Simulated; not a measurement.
# ScGa2, r2SCAN: a self-consistent calculation at fixed positions

Program: an electronic-structure code (development build), plane waves with its own PAW datasets. The cell is disordered. It was generated, and needn't be a real material.

## Input

Lengths are in Å, energies in eV and positions fractional. Keys for the starting density, mixing and convergence are left out.

```yaml
crystal:
  lattice:
    - [3.583444, -0.501946, 0.103255]
    - [-0.296652, 4.271194, -0.042103]
    - [-0.263366, 0.214298, 3.700371]
  atoms:
    - { symbol: Sc, position: [0.266739, 0.330638, 0.972114] }
    - { symbol: Ga, position: [0.903552, 0.745769, 0.210482] }
    - { symbol: Ga, position: [0.574136, 0.911359, 0.665122] }
kpoints:
  mp_grid: { grid: [5, 4, 5], shift: [0.0, 0.5, 0.0] }
magnetization:
  spin_polarized: false
scf:
  occupations: { method: fermi_dirac, width: 0.0147 }
  lower_state_search: "off"
hamiltonian:
  pseudopotentials: { kind: paw }
  xc: r2scan
basis:
  ecutwfc: 500
```

## Result

- Free energy: -9721.2239 eV per cell, -3240.4080 eV per atom (its zero depends on the PAW datasets)
- Energy extrapolated to zero smearing: -9721.2228 eV per cell
- Valence electrons: 37
- k-points at the start of the run: 50
- Spin: not polarised

Electrons near each atom are the smooth valence density's integral over a sphere (radii in Å: Sc 1.40, Ga 1.40). The spheres may overlap, only waves up to 11 Å⁻¹ are summed, and the values aren't ionic charges.

| Atom | Electrons |
|---|---|
| Sc 1 | 9.62 |
| Ga 2 | 12.30 |
| Ga 3 | 12.26 |

Long-wave Fourier components of the smooth valence density, as its integral over the cell times exp(-iG·r), in electrons:

| h k l | d, Å | Re | Im |
|---|---|---|---|
| 0 1 0 | 4.185 | 4.85 | 9.24 |
| 0 0 1 | 3.708 | 4.66 | 0.19 |
| 1 0 0 | 3.539 | -1.48 | 3.02 |
| 1 -1 0 | 3.025 | 6.04 | 2.58 |
| 0 1 1 | 2.837 | -1.29 | 0.87 |
| 0 1 -1 | 2.717 | -11.8 | -11.2 |
| 1 0 -1 | 2.612 | 2.60 | 7.13 |
| 1 0 1 | 2.510 | 7.10 | -18.9 |
| 1 1 0 | 2.464 | -17.0 | 8.68 |
| 1 -1 -1 | 2.423 | 20.4 | 3.85 |
| 1 -1 1 | 2.272 | -4.67 | -9.68 |
| 0 2 0 | 2.092 | -6.22 | 9.63 |
| 1 1 -1 | 2.054 | -6.51 | 6.74 |
| 1 1 1 | 2.050 | 4.66 | 1.52 |

This state isn't known to be the ground state.
